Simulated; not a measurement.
# CsBr3Sn, PBE: a self-consistent calculation at fixed positions

Program: an electronic-structure code (development build), plane waves with its own PAW datasets. The cell is a known structure type with other elements put in, at an estimated volume. It was generated, and needn't be a real material.

## Input

Lengths are in Å, energies in eV and positions fractional. Keys for the starting density, mixing and convergence are left out.

```yaml
crystal:
  lattice:
    - [5.837082, 0.0, 0.0]
    - [0.0, 5.837082, 0.0]
    - [0.0, 0.0, 5.837082]
  atoms:
    - { symbol: Cs, position: [0.0, 0.0, 0.0] }
    - { symbol: Br, position: [0.0, 0.5, 0.5] }
    - { symbol: Br, position: [0.5, 0.0, 0.5] }
    - { symbol: Br, position: [0.5, 0.5, 0.0] }
    - { symbol: Sn, position: [0.5, 0.5, 0.5] }
kpoints:
  mp_grid: { grid: [3, 3, 3], shift: [0.5, 0.5, 0.5] }
magnetization:
  spin_polarized: false
scf:
  occupations: { method: fermi_dirac, width: 0.0475 }
  lower_state_search: "off"
hamiltonian:
  pseudopotentials: { kind: paw }
  xc: pbe
basis:
  ecutwfc: 420
```

## Result

- Free energy: -20050.5443 eV per cell, -4010.1089 eV per atom (its zero depends on the PAW datasets)
- Energy extrapolated to zero smearing: -20050.5440 eV per cell
- Valence electrons: 44
- k-points at the start of the run: 4
- Spin: not polarised

Electrons near each atom are the smooth valence density's integral over a sphere (radii in Å: Cs 1.40, Br 1.40, Sn 1.40). The spheres may overlap, only waves up to 11 Å⁻¹ are summed, and the values aren't ionic charges.

| Atom | Electrons |
|---|---|
| Cs 1 | 6.67 |
| Br 2 | 6.08 |
| Br 3 | 6.08 |
| Br 4 | 6.08 |
| Sn 5 | 11.98 |

Long-wave Fourier components of the smooth valence density, as its integral over the cell times exp(-iG·r), in electrons:

| h k l | d, Å | Re | Im |
|---|---|---|---|
| 0 0 1 | 5.837 | -10.9 | 0.00 |
| 0 1 0 | 5.837 | -10.9 | 0.00 |
| 1 0 0 | 5.837 | -10.9 | 0.00 |
| 0 1 1 | 4.127 | 10.3 | 0.00 |
| 0 1 -1 | 4.127 | 10.3 | 0.00 |
| 1 0 1 | 4.127 | 10.3 | 0.00 |
| 1 0 -1 | 4.127 | 10.3 | 0.00 |
| 1 1 0 | 4.127 | 10.3 | 0.00 |
| 1 -1 0 | 4.127 | 10.3 | 0.00 |
| 1 1 1 | 3.370 | 5.33 | 0.00 |
| 1 1 -1 | 3.370 | 5.33 | 0.00 |
| 1 -1 1 | 3.370 | 5.33 | 0.00 |
| 1 -1 -1 | 3.370 | 5.33 | 0.00 |
| 0 0 2 | 2.918 | 18.9 | 0.00 |

This state isn't known to be the ground state.
